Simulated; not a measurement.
# CsHgCl3, PBE: a self-consistent calculation at fixed positions

Program: an electronic-structure code (development build), plane waves with its own PAW datasets. The cell is strained, with displaced atoms. It was generated, and needn't be a real material.

## Input

Lengths are in Å, energies in eV and positions fractional. Keys for the starting density, mixing and convergence are left out.

```yaml
crystal:
  lattice:
    - [5.410914, -0.019987, 0.009863]
    - [-0.019987, 5.457797, -0.044119]
    - [0.009863, -0.044119, 5.433312]
  atoms:
    - { symbol: Cs, position: [0.998256, 0.022469, 0.043207] }
    - { symbol: Hg, position: [0.550683, 0.505987, 0.521958] }
    - { symbol: Cl, position: [0.921809, 0.491359, 0.481391] }
    - { symbol: Cl, position: [0.447071, 0.001397, 0.456244] }
    - { symbol: Cl, position: [0.530078, 0.544246, 0.996462] }
kpoints:
  mp_grid: { grid: [4, 4, 4], shift: [0.5, 0.5, 0.5] }
magnetization:
  spin_polarized: false
scf:
  occupations: { method: fermi_dirac }
  lower_state_search: "off"
hamiltonian:
  pseudopotentials: { kind: paw }
  xc: pbe
basis:
  ecutwfc: 420
```

## Result

- Free energy: -22726.7964 eV per cell, -4545.3593 eV per atom (its zero depends on the PAW datasets)
- Energy extrapolated to zero smearing: -22726.7962 eV per cell
- Valence electrons: 50
- k-points at the start of the run: 32
- Spin: not polarised

Electrons near each atom are the smooth valence density's integral over a sphere (radii in Å: Cs 1.40, Hg 1.40, Cl 1.28). The spheres may overlap, only waves up to 11 Å⁻¹ are summed, and the values aren't ionic charges.

| Atom | Electrons |
|---|---|
| Cs 1 | 6.68 |
| Hg 2 | 18.81 |
| Cl 3 | 6.59 |
| Cl 4 | 6.17 |
| Cl 5 | 6.19 |

Long-wave Fourier components of the smooth valence density, as its integral over the cell times exp(-iG·r), in electrons:

| h k l | d, Å | Re | Im |
|---|---|---|---|
| 0 1 0 | 5.457 | -16.3 | 0.99 |
| 0 0 1 | 5.433 | -16.3 | -1.44 |
| 1 0 0 | 5.411 | -16.0 | 7.28 |
| 0 1 -1 | 3.882 | 14.7 | 4.51 |
| 1 -1 0 | 3.856 | 14.5 | -6.59 |
| 1 0 1 | 3.841 | 12.8 | -6.87 |
| 1 1 0 | 3.828 | 13.9 | -11.7 |
| 1 0 -1 | 3.827 | 14.4 | -1.87 |
| 0 1 1 | 3.819 | 13.9 | -3.59 |
| 1 -1 1 | 3.166 | 1.54 | 9.56 |
| 1 1 -1 | 3.143 | 1.12 | 3.28 |
| 1 -1 -1 | 3.124 | 1.22 | 4.88 |
| 1 1 1 | 3.116 | 1.04 | 7.66 |
| 0 2 0 | 2.729 | 22.3 | -2.83 |

This state isn't known to be the ground state.
